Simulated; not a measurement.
# ScInAg2, revPBE with spin-orbit coupling: a self-consistent calculation at fixed positions

Program: an electronic-structure code (development build), plane waves with its own PAW datasets. The cell is a known structure type with other elements put in, at an estimated volume, with no exact symmetry. It was generated, and needn't be a real material.

## Input

Lengths are in Å, energies in eV and positions fractional. Keys for the starting density, mixing and convergence are left out.

```yaml
crystal:
  lattice:
    - [-0.04885054, 3.32744479, 3.26430191]
    - [3.44757494, -0.09028576, 3.30573814]
    - [3.39669802, 3.31800309, -0.03940884]
  atoms:
    - { symbol: Sc, position: [0.502431, 0.497278, 0.498747] }
    - { symbol: In, position: [0.010298, 0.985988, 0.996279] }
    - { symbol: Ag, position: [0.256089, 0.25308, 0.244495] }
    - { symbol: Ag, position: [0.743538, 0.764734, 0.744659] }
kpoints:
  mp_grid: { grid: [5, 5, 5], shift: [0.0, 0.0, 0.5] }
magnetization:
  noncollinear: true
  spin_orbit: true
scf:
  occupations: { method: gaussian, width: 0.0104 }
hamiltonian:
  pseudopotentials: { kind: paw_fr }
  xc: revpbe
basis:
  ecutwfc: 420
```

## Result

- Free energy: -22942.9938 eV per cell, -5735.7485 eV per atom (its zero depends on the PAW datasets)
- Energy extrapolated to zero smearing: -22942.9938 eV per cell
- Valence electrons: 62
- k-points at the start of the run: 63
- Spin: spinor wavefunctions, with every site's spin moment under 0.01 μB

Electrons near each atom are the smooth valence density's integral over a sphere (radii in Å: Sc 1.40, In 1.40, Ag 1.40). The spheres may overlap, only waves up to 11 Å⁻¹ are summed, and the values aren't ionic charges.

| Atom | Electrons |
|---|---|
| Sc 1 | 9.48 |
| In 2 | 11.54 |
| Ag 3 | 18.16 |
| Ag 4 | 18.16 |

Long-wave Fourier components of the smooth valence density, as the integral over the cell of the density times exp(-iG·r), in electrons:

| h k l | d, Å | Re | Im |
|---|---|---|---|
| 0 1 0 | 3.963 | 2.65 | 0.62 |
| 1 0 0 | 3.897 | 0.41 | -0.48 |
| 0 0 1 | 3.887 | 1.60 | 0.16 |
| 1 1 1 | 3.824 | 1.63 | 0.35 |
| 0 1 1 | 3.445 | -12.2 | 1.73 |
| 1 0 1 | 3.366 | -12.0 | -1.36 |
| 1 1 0 | 3.304 | -12.0 | 1.69 |
| 1 -1 0 | 2.444 | 32.2 | 0.11 |
| 0 1 -1 | 2.387 | 31.4 | -1.42 |
| 1 2 1 | 2.385 | 31.4 | -0.65 |
| 1 0 -1 | 2.385 | 31.5 | -1.31 |
| 1 1 2 | 2.373 | 31.3 | 0.77 |
| 2 1 1 | 2.330 | 30.7 | -0.52 |
| 0 2 1 | 2.087 | -0.72 | 0.92 |

This state isn't known to be the ground state.
